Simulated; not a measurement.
# N2SCOH6, LDA: a self-consistent calculation at fixed positions

Program: an electronic-structure code (development build), plane waves with its own PAW datasets. The system is an isolated atom, molecule or cluster in a periodic box.

## Input

Lengths are in Å, energies in eV and positions fractional. Keys for the starting density, mixing and convergence are left out.

```yaml
crystal:
  lattice:
    - [13.779284, 0.0, 0.0]
    - [0.0, 15.724349, 0.0]
    - [0.0, 0.0, 15.018073]
  atoms:
    - { symbol: "N", position: [0.558512195, 0.56992116, 0.594400287] }
    - { symbol: "N", position: [0.568128268, 0.515122136, 0.520398297] }
    - { symbol: S, position: [0.541080153, 0.411895612, 0.559217622] }
    - { symbol: C, position: [0.492877502, 0.538154336, 0.455299797] }
    - { symbol: O, position: [0.516357549, 0.619072817, 0.417999058] }
    - { symbol: H, position: [0.487850702, 0.574727629, 0.612674717] }
    - { symbol: H, position: [0.577853291, 0.630071841, 0.572417854] }
    - { symbol: H, position: [0.571672061, 0.369928159, 0.485393836] }
    - { symbol: H, position: [0.422146709, 0.54180286, 0.487060102] }
    - { symbol: H, position: [0.491316177, 0.492505662, 0.401553455] }
    - { symbol: H, position: [0.574596577, 0.612328852, 0.387325283] }
kpoints:
  mp_grid: { grid: [1, 1, 1], shift: [0.0, 0.0, 0.0] }
magnetization:
  spin_polarized: false
scf:
  occupations: { method: fermi_dirac }
  lower_state_search: "off"
hamiltonian:
  pseudopotentials: { kind: paw }
  xc: lda
basis:
  ecutwfc: 420
```

## Result

- Free energy: -2507.1474 eV per cell, -227.9225 eV per atom (its zero depends on the PAW datasets)
- Energy extrapolated to zero smearing: -2507.1474 eV per cell
- Valence electrons: 32
- k-points at the start of the run: 1
- Spin: not polarised

Electrons near each atom are the smooth valence density's integral over a sphere (radii in Å: N 1.02, S 1.32, C 1.06, O 0.95, H 0.66). The spheres may overlap, only waves up to 11 Å⁻¹ are summed, and the values aren't ionic charges.

| Atom | Electrons |
|---|---|
| N 1 | 5.50 |
| N 2 | 5.40 |
| S 3 | 5.67 |
| C 4 | 4.87 |
| O 5 | 5.98 |
| H 6 | 0.97 |
| H 7 | 0.91 |
| H 8 | 0.74 |
| H 9 | 0.88 |
| H 10 | 0.89 |
| H 11 | 1.14 |

Long-wave Fourier components of the smooth valence density, as its integral over the cell times exp(-iG·r), in electrons:

| h k l | d, Å | Re | Im |
|---|---|---|---|
| 0 1 0 | 15.724 | -27.4 | 5.74 |
| 0 0 1 | 15.018 | -28.4 | 1.29 |
| 1 0 0 | 13.779 | -29.7 | 6.45 |
| 0 1 1 | 10.861 | 26.2 | -6.16 |
| 0 1 -1 | 10.861 | 22.4 | -3.22 |
| 1 1 0 | 10.363 | 24.7 | -11.0 |
| 1 -1 0 | 10.363 | 26.1 | 0.02 |
| 1 0 1 | 10.153 | 24.8 | -6.61 |
| 1 0 -1 | 10.153 | 27.9 | -4.79 |
| 1 1 1 | 8.530 | -22.5 | 10.5 |
| 1 1 -1 | 8.530 | -21.6 | 8.25 |
| 1 -1 1 | 8.530 | -19.7 | 1.47 |
| 1 -1 -1 | 8.530 | -26.4 | -0.79 |
| 0 2 0 | 7.862 | 16.0 | -9.12 |

This state isn't known to be the ground state.
